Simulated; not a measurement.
# Er2Li2, PBEsol: a self-consistent calculation at fixed positions

Program: an electronic-structure code (development build), plane waves with its own PAW datasets. The cell is a known structure type with other elements put in, at an estimated volume. It was generated, and needn't be a real material.

## Input

Lengths are in Å, energies in eV and positions fractional. Keys for the starting density, mixing and convergence are left out.

```yaml
crystal:
  lattice:
    - [3.2806917, 0.0, 0.0]
    - [0.0, 6.56138339, 0.0]
    - [0.0, 0.0, 3.2806917]
  symmetry: { detect: false, time_reversal: true }
  atoms:
    - { symbol: Er, position: [0.5, 0.25, 0.5], spin: 3 }
    - { symbol: Er, position: [0.5, 0.75, 0.5], spin: 3 }
    - { symbol: Li, position: [0.0, 0.0, 0.0] }
    - { symbol: Li, position: [0.0, 0.5, 0.0] }
kpoints:
  mp_grid: { grid: [6, 3, 6], shift: [0.5, 0.5, 0.5] }
magnetization:
  spin_polarized: true
scf:
  occupations: { method: fermi_dirac, width: 0.1051 }
  lower_state_search: full
hamiltonian:
  pseudopotentials: { kind: paw }
  xc: pbesol
basis:
  ecutwfc: 420
```

## Result

- Free energy: -24351.1238 eV per cell, -6087.7810 eV per atom (its zero depends on the PAW datasets)
- Energy extrapolated to zero smearing: -24350.9356 eV per cell
- Valence electrons: 50
- k-points at the start of the run: 54
- Spin: collinear
- Total spin moment of the cell: about 5.1 μB

Electrons near each atom are the smooth valence density's integral over a sphere (radii in Å: Er 1.40, Li 1.40). The spheres may overlap, only waves up to 11 Å⁻¹ are summed, and the values aren't ionic charges. The spin moments are the program's own, from other spheres that don't overlap.

| Atom | Electrons | Spin moment, μB |
|---|---|---|
| Er 1 | 20.13 | 2.50 |
| Er 2 | 20.13 | 2.50 |
| Li 3 | 3.16 | 0.01 |
| Li 4 | 3.16 | 0.01 |

Long-wave Fourier components of the smooth valence density, as its integral over the cell times exp(-iG·r), in electrons:

| h k l | d, Å | Re | Im |
|---|---|---|---|
| 0 0 1 | 3.281 | -26.6 | 0.00 |
| 1 0 0 | 3.281 | -26.6 | 0.00 |
| 0 2 0 | 3.281 | -26.6 | 0.00 |
| 1 0 1 | 2.320 | 27.0 | 0.00 |
| 1 0 -1 | 2.320 | 27.0 | 0.00 |
| 0 2 1 | 2.320 | 27.0 | 0.00 |
| 0 2 -1 | 2.320 | 27.0 | 0.00 |
| 1 2 0 | 2.320 | 27.0 | 0.00 |
| 1 -2 0 | 2.320 | 27.0 | 0.00 |
| 1 2 1 | 1.894 | -16.4 | 0.00 |
| 1 2 -1 | 1.894 | -16.4 | 0.00 |
| 1 -2 1 | 1.894 | -16.4 | 0.00 |
| 1 -2 -1 | 1.894 | -16.4 | 0.00 |
| 0 0 2 | 1.640 | 18.1 | 0.00 |

This state isn't known to be the ground state. An open f shell has many self-consistent states, and a run often ends in a higher one.
